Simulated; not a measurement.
# Ba2IrReAs2O2, PBE: a self-consistent calculation at fixed positions

Program: an electronic-structure code (development build), plane waves with its own PAW datasets. The cell is a crystal's, with a point defect. It was generated, and needn't be a real material.

## Input

Lengths are in Å, energies in eV and positions fractional. Keys for the starting density, mixing and convergence are left out.

```yaml
crystal:
  lattice:
    - [4.025813, 0.001135, -0.000145]
    - [2.011065, -6.531834, 0.005861]
    - [0.000223, 0.005648, -6.209304]
  atoms:
    - { symbol: Ba, position: [0.400836, 0.222913, 0.731929] }
    - { symbol: Ba, position: [0.599929, 0.800373, 0.260579] }
    - { symbol: Ir, position: [0.080782, 0.817141, 0.762143] }
    - { symbol: Re, position: [0.887498, 0.197192, 0.250584] }
    - { symbol: As, position: [0.674122, 0.622772, 0.76223] }
    - { symbol: As, position: [0.27717, 0.392105, 0.266717] }
    - { symbol: O, position: [0.020073, 0.995981, 0.990527] }
    - { symbol: O, position: [0.991862, 0.009892, 0.523089] }
kpoints:
  mp_grid: { grid: [5, 3, 3], shift: [0.0, 0.5, 0.0] }
magnetization:
  spin_polarized: false
scf:
  occupations: { method: fermi_dirac }
  lower_state_search: "off"
hamiltonian:
  pseudopotentials: { kind: paw }
  xc: pbe
basis:
  ecutwfc: 420
```

## Result

- Free energy: -45550.3416 eV per cell, -5693.7927 eV per atom (its zero depends on the PAW datasets)
- Energy extrapolated to zero smearing: -45550.2563 eV per cell
- Valence electrons: 94
- k-points at the start of the run: 23
- Spin: not polarised

Electrons near each atom are the smooth valence density's integral over a sphere (radii in Å: Ba 1.40, Ir 1.40, Re 1.40, As 1.40, O 0.95). The spheres may overlap, only waves up to 11 Å⁻¹ are summed, and the values aren't ionic charges.

| Atom | Electrons |
|---|---|
| Ba 1 | 7.44 |
| Ba 2 | 7.42 |
| Ir 3 | 16.52 |
| Re 4 | 13.77 |
| As 5 | 14.29 |
| As 6 | 14.39 |
| O 7 | 5.75 |
| O 8 | 5.69 |

Long-wave Fourier components of the smooth valence density, as its integral over the cell times exp(-iG·r), in electrons:

| h k l | d, Å | Re | Im |
|---|---|---|---|
| 0 1 0 | 6.532 | 4.80 | 1.82 |
| 0 0 1 | 6.209 | -0.62 | 3.07 |
| 0 1 -1 | 4.505 | 28.1 | 0.51 |
| 0 1 1 | 4.496 | -27.0 | 5.89 |
| 1 0 0 | 3.848 | 12.8 | -0.75 |
| 1 1 0 | 3.847 | 11.8 | 1.14 |
| 1 0 1 | 3.272 | -3.13 | 1.10 |
| 1 1 -1 | 3.271 | -1.91 | -6.08 |
| 1 0 -1 | 3.270 | 5.27 | 0.28 |
| 1 1 1 | 3.269 | 4.83 | 2.43 |
| 0 2 0 | 3.266 | -9.34 | 2.89 |
| 0 0 2 | 3.105 | -37.2 | 4.26 |
| 1 -1 0 | 2.957 | 24.1 | 1.17 |
| 1 2 0 | 2.955 | 25.7 | 1.61 |

This state isn't known to be the ground state.
